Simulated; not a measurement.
# Sb2Co2Na2, a composed functional +U: a self-consistent calculation at fixed positions

Program: an electronic-structure code (development build), plane waves with its own PAW datasets. The cell is a known structure type with other elements put in, at an estimated volume. It was generated, and needn't be a real material.

## Input

Lengths are in Å, energies in eV and positions fractional. Keys for the starting density, mixing and convergence are left out.

```yaml
crystal:
  lattice:
    - [4.234551, 0.0, 0.0]
    - [-2.117275, 3.667229, 0.0]
    - [0.0, 0.0, 9.523652]
  atoms:
    - { symbol: Sb, position: [0.3333, 0.6667, 0.25] }
    - { symbol: Sb, position: [0.6666, 0.3333, 0.75] }
    - { symbol: Co, position: [0.3333, 0.6667, 0.75] }
    - { symbol: Co, position: [0.6666, 0.3333, 0.25] }
    - { symbol: Na, position: [0.0, 0.0, 0.0] }
    - { symbol: Na, position: [0.0, 0.0, 0.5] }
kpoints:
  mp_grid: { grid: [5, 5, 2], shift: [0.0, 0.0, 0.5] }
magnetization:
  spin_polarized: false
scf:
  occupations: { method: fermi_dirac, width: 0.0428 }
  lower_state_search: "off"
hamiltonian:
  pseudopotentials: { kind: paw }
  xc:
    exchange: { pbe: { weight: 1.0, kappa: 0.612, mu: 0.2217 } }
    correlation: lyp
  hubbard:
    projectors: all-electron-ortho-atomic
    sites: [{ species: Co, l: d, u_eff: 5.67 }]
basis:
  ecutwfc: 420
```

## Result

- Free energy: -26167.3448 eV per cell, -4361.2241 eV per atom (its zero depends on the PAW datasets)
- Energy extrapolated to zero smearing: -26167.3374 eV per cell
- Valence electrons: 82
- k-points at the start of the run: 9
- Spin: not polarised

Electrons near each atom are the smooth valence density's integral over a sphere (radii in Å: Sb 1.40, Co 1.39, Na 1.40). The spheres may overlap, only waves up to 11 Å⁻¹ are summed, and the values aren't ionic charges.

| Atom | Electrons |
|---|---|
| Sb 1 | 13.22 |
| Sb 2 | 13.22 |
| Co 3 | 16.78 |
| Co 4 | 16.78 |
| Na 5 | 8.17 |
| Na 6 | 8.17 |

Eigenvalues of the Hubbard occupation matrices (for one spin):

- Co 3 3d: 0.74 0.75 0.87 0.87 0.94
- Co 4 3d: 0.74 0.75 0.87 0.87 0.94

Long-wave Fourier components of the smooth valence density, as its integral over the cell times exp(-iG·r), in electrons:

| h k l | d, Å | Re | Im |
|---|---|---|---|
| 0 0 2 | 4.762 | -38.3 | 0.00 |
| 0 1 0 | 3.667 | -9.91 | 0.00 |
| 1 0 0 | 3.667 | -9.93 | -0.01 |
| 1 -1 0 | 3.667 | -9.93 | -0.01 |
| 0 1 1 | 3.422 | -6.50 | 0.00 |
| 0 1 -1 | 3.422 | 6.50 | 0.00 |
| 1 0 1 | 3.422 | 6.50 | 0.00 |
| 1 0 -1 | 3.422 | -6.50 | 0.00 |
| 1 -1 1 | 3.422 | -6.50 | 0.00 |
| 1 -1 -1 | 3.422 | 6.50 | 0.00 |
| 0 1 2 | 2.905 | 34.2 | 0.00 |
| 0 1 -2 | 2.905 | 34.2 | 0.00 |
| 1 0 2 | 2.905 | 34.2 | 0.01 |
| 1 0 -2 | 2.905 | 34.2 | 0.01 |

A later search on this cell and these settings reached a lower state, so the state above isn't the ground state.
